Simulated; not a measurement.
# NaScTe2, r2SCAN: a self-consistent calculation at fixed positions

Program: an electronic-structure code (development build), plane waves with its own PAW datasets. The cell is strained, with displaced atoms. It was generated, and needn't be a real material.

## Input

Lengths are in Å, energies in eV and positions fractional. Keys for the starting density, mixing and convergence are left out.

```yaml
crystal:
  lattice:
    - [4.196117, 0.044667, -0.064241]
    - [-2.059376, 3.569446, 0.125072]
    - [-2.199464, 1.365895, 7.931533]
  atoms:
    - { symbol: Na, position: [0.968894, 0.901656, 0.987976] }
    - { symbol: Sc, position: [0.421899, 0.422768, 0.496606] }
    - { symbol: Te, position: [0.147781, 0.710949, 0.70637] }
    - { symbol: Te, position: [0.817032, 0.302582, 0.28383] }
kpoints:
  mp_grid: { grid: [5, 5, 3], shift: [0.0, 0.0, 0.0] }
magnetization:
  spin_polarized: false
scf:
  occupations: { method: fermi_dirac }
  lower_state_search: "off"
hamiltonian:
  pseudopotentials: { kind: paw }
  xc: r2scan
basis:
  ecutwfc: 500
```

## Result

- Free energy: -17623.8525 eV per cell, -4405.9631 eV per atom (its zero depends on the PAW datasets)
- Energy extrapolated to zero smearing: -17623.8521 eV per cell
- Valence electrons: 52
- k-points at the start of the run: 38
- Spin: not polarised

Electrons near each atom are the smooth valence density's integral over a sphere (radii in Å: Na 1.40, Sc 1.40, Te 1.40). The spheres may overlap, only waves up to 11 Å⁻¹ are summed, and the values aren't ionic charges.

| Atom | Electrons |
|---|---|
| Na 1 | 8.22 |
| Sc 2 | 9.49 |
| Te 3 | 14.27 |
| Te 4 | 14.30 |

Long-wave Fourier components of the smooth valence density, as its integral over the cell times exp(-iG·r), in electrons:

| h k l | d, Å | Re | Im |
|---|---|---|---|
| 0 0 1 | 7.858 | -8.57 | 0.20 |
| 0 0 2 | 3.929 | -5.69 | 0.16 |
| 1 0 0 | 3.613 | 11.7 | -0.80 |
| 1 -1 -1 | 3.572 | -0.95 | -3.29 |
| 0 1 0 | 3.521 | -6.63 | 1.03 |
| 1 0 -1 | 3.494 | -7.22 | 2.43 |
| 0 1 1 | 3.482 | -6.88 | 8.16 |
| 1 -1 0 | 3.382 | -6.80 | -5.91 |
| 1 -1 -2 | 3.136 | 31.1 | -2.17 |
| 1 0 1 | 3.106 | 25.7 | 6.89 |
| 0 1 -1 | 2.998 | 30.0 | 4.85 |
| 0 1 2 | 2.927 | 12.3 | 1.69 |
| 1 0 -2 | 2.891 | 0.25 | -2.43 |
| 1 -1 1 | 2.786 | 8.31 | -0.85 |

This state isn't known to be the ground state.
